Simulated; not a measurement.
# FeCl2, r2SCAN +U with spin-orbit coupling: a self-consistent calculation at fixed positions

Program: an electronic-structure code (development build), plane waves with its own PAW datasets. The cell is a known structure type with other elements put in, then strained and with its atoms displaced. It was generated, and needn't be a real material.

## Input

Lengths are in Å, energies in eV and positions fractional. Keys for the starting density, mixing and convergence are left out.

```yaml
crystal:
  lattice:
    - [3.524694, 0.008171, 0.046015]
    - [-1.75527, 3.073896, -0.032545]
    - [0.07588, -0.018161, 5.733751]
  atoms:
    - { symbol: Fe, position: [0.057974, 0.030864, 0.984806], spin: 4, spin_axis: [0.99991, 0.00232, 0.01305] }
    - { symbol: Cl, position: [0.712985, 0.39694, 0.200035] }
    - { symbol: Cl, position: [0.384691, 0.691164, 0.745355] }
kpoints:
  mp_grid: { grid: [6, 6, 3], shift: [0.0, 0.0, 0.5] }
magnetization:
  noncollinear: true
  spin_orbit: true
scf:
  occupations: { method: fermi_dirac }
hamiltonian:
  pseudopotentials: { kind: paw_fr }
  xc: r2scan
  hubbard:
    projectors: all-electron-ortho-atomic
    sites: [{ species: Fe, l: d, u_eff: 1.79 }]
basis:
  ecutwfc: 500
```

## Result

- Free energy: -6653.8179 eV per cell, -2217.9393 eV per atom (its zero depends on the PAW datasets)
- Energy extrapolated to zero smearing: -6653.8179 eV per cell
- Valence electrons: 30
- k-points at the start of the run: 108
- Spin: spinor wavefunctions
- Total spin moment of the cell: about (4.0, 0.0, 0.1) μB

Electrons near each atom are the smooth valence density's integral over a sphere (radii in Å: Fe 1.40, Cl 1.28). The spheres may overlap, only waves up to 11 Å⁻¹ are summed, and the values aren't ionic charges. The spin moments are the program's own, under a smooth weight round each atom that overlaps its neighbours', so an atom can show some of a neighbour's spin and they needn't add up to the total.

| Atom | Electrons | Spin moment (x, y, z), μB |
|---|---|---|
| Fe 1 | 15.25 | 3.44, 0.01, 0.04 |
| Cl 2 | 6.36 | 0.18, 0.00, 0.00 |
| Cl 3 | 6.31 | 0.16, 0.00, 0.00 |

Eigenvalues of the Hubbard occupation matrices (spin and orbital together):

- Fe 1 3d: 0.03 0.03 0.12 0.16 0.98 0.99 1.00 1.00 1.00 1.00

Long-wave Fourier components of the smooth valence density, as the integral over the cell of the density times exp(-iG·r), in electrons:

| h k l | d, Å | Re | Im |
|---|---|---|---|
| 0 0 1 | 5.732 | 15.7 | 1.66 |
| 0 1 0 | 3.078 | 6.97 | -0.99 |
| 1 0 0 | 3.064 | 7.13 | -2.95 |
| 1 -1 0 | 3.052 | 8.47 | -1.85 |
| 0 0 2 | 2.866 | 5.02 | 0.00 |
| 1 0 1 | 2.725 | 14.9 | -3.46 |
| 1 -1 1 | 2.723 | 4.79 | -1.65 |
| 0 1 -1 | 2.719 | 14.1 | -4.88 |
| 0 1 1 | 2.705 | 5.32 | -0.48 |
| 1 0 -1 | 2.681 | 4.73 | -2.23 |
| 1 -1 -1 | 2.665 | 15.1 | -3.78 |
| 1 -1 2 | 2.117 | 9.09 | 0.24 |
| 1 0 2 | 2.114 | 11.2 | -1.45 |
| 0 1 -2 | 2.104 | 10.5 | -4.94 |

This state isn't known to be the ground state.
